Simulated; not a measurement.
# AgLi2Pb, PBE: a self-consistent calculation at fixed positions

Program: an electronic-structure code (development build), plane waves with its own PAW datasets. The cell matches entry 1509444 of the Crystallography Open Database, at 1.015 times its volume per atom.

## Input

Lengths are in Å, energies in eV and positions fractional. Keys for the starting density, mixing and convergence are left out.

```yaml
crystal:
  lattice:
    - [0.0, 3.356051, 3.356051]
    - [3.356051, 0.0, 3.356051]
    - [3.356051, 3.356051, 0.0]
  atoms:
    - { symbol: Ag, position: [0.75, 0.75, 0.75] }
    - { symbol: Li, position: [0.25, 0.25, 0.25] }
    - { symbol: Pb, position: [0.0, 0.0, 0.0] }
    - { symbol: Li, position: [0.5, 0.5, 0.5] }
kpoints:
  mp_grid: { grid: [5, 5, 5], shift: [0.0, 0.0, 0.0] }
magnetization:
  spin_polarized: false
scf:
  occupations: { method: fermi_dirac }
  lower_state_search: "off"
hamiltonian:
  pseudopotentials: { kind: paw }
  xc: pbe
basis:
  ecutwfc: 420
```

## Result

- Free energy: -19907.4976 eV per cell, -4976.8744 eV per atom (its zero depends on the PAW datasets)
- Energy extrapolated to zero smearing: -19907.4808 eV per cell
- Valence electrons: 39
- k-points at the start of the run: 10
- Spin: not polarised

Electrons near each atom are the smooth valence density's integral over a sphere (radii in Å: Ag 1.40, Li 1.40, Pb 1.40). The spheres may overlap, only waves up to 11 Å⁻¹ are summed, and the values aren't ionic charges.

| Atom | Electrons |
|---|---|
| Ag 1 | 18.08 |
| Li 2 | 2.64 |
| Pb 3 | 12.13 |
| Li 4 | 2.59 |

Long-wave Fourier components of the smooth valence density, as the integral over the cell of the density times exp(-iG·r), in electrons:

| h k l | d, Å | Re | Im |
|---|---|---|---|
| 0 0 1 | 3.875 | 7.28 | 12.6 |
| 0 1 0 | 3.875 | 7.28 | 12.6 |
| 1 0 0 | 3.875 | 7.28 | 12.6 |
| 1 1 1 | 3.875 | 7.28 | -12.6 |
| 0 1 1 | 3.356 | -5.25 | 0.00 |
| 1 0 1 | 3.356 | -5.25 | 0.00 |
| 1 1 0 | 3.356 | -5.25 | 0.00 |
| 0 1 -1 | 2.373 | 19.0 | 0.00 |
| 1 0 -1 | 2.373 | 19.0 | 0.00 |
| 1 1 2 | 2.373 | 19.0 | 0.00 |
| 1 2 1 | 2.373 | 19.0 | 0.00 |
| 1 -1 0 | 2.373 | 19.0 | 0.00 |
| 2 1 1 | 2.373 | 19.0 | 0.00 |
| 0 1 2 | 2.024 | 2.82 | -6.96 |

This state isn't known to be the ground state.
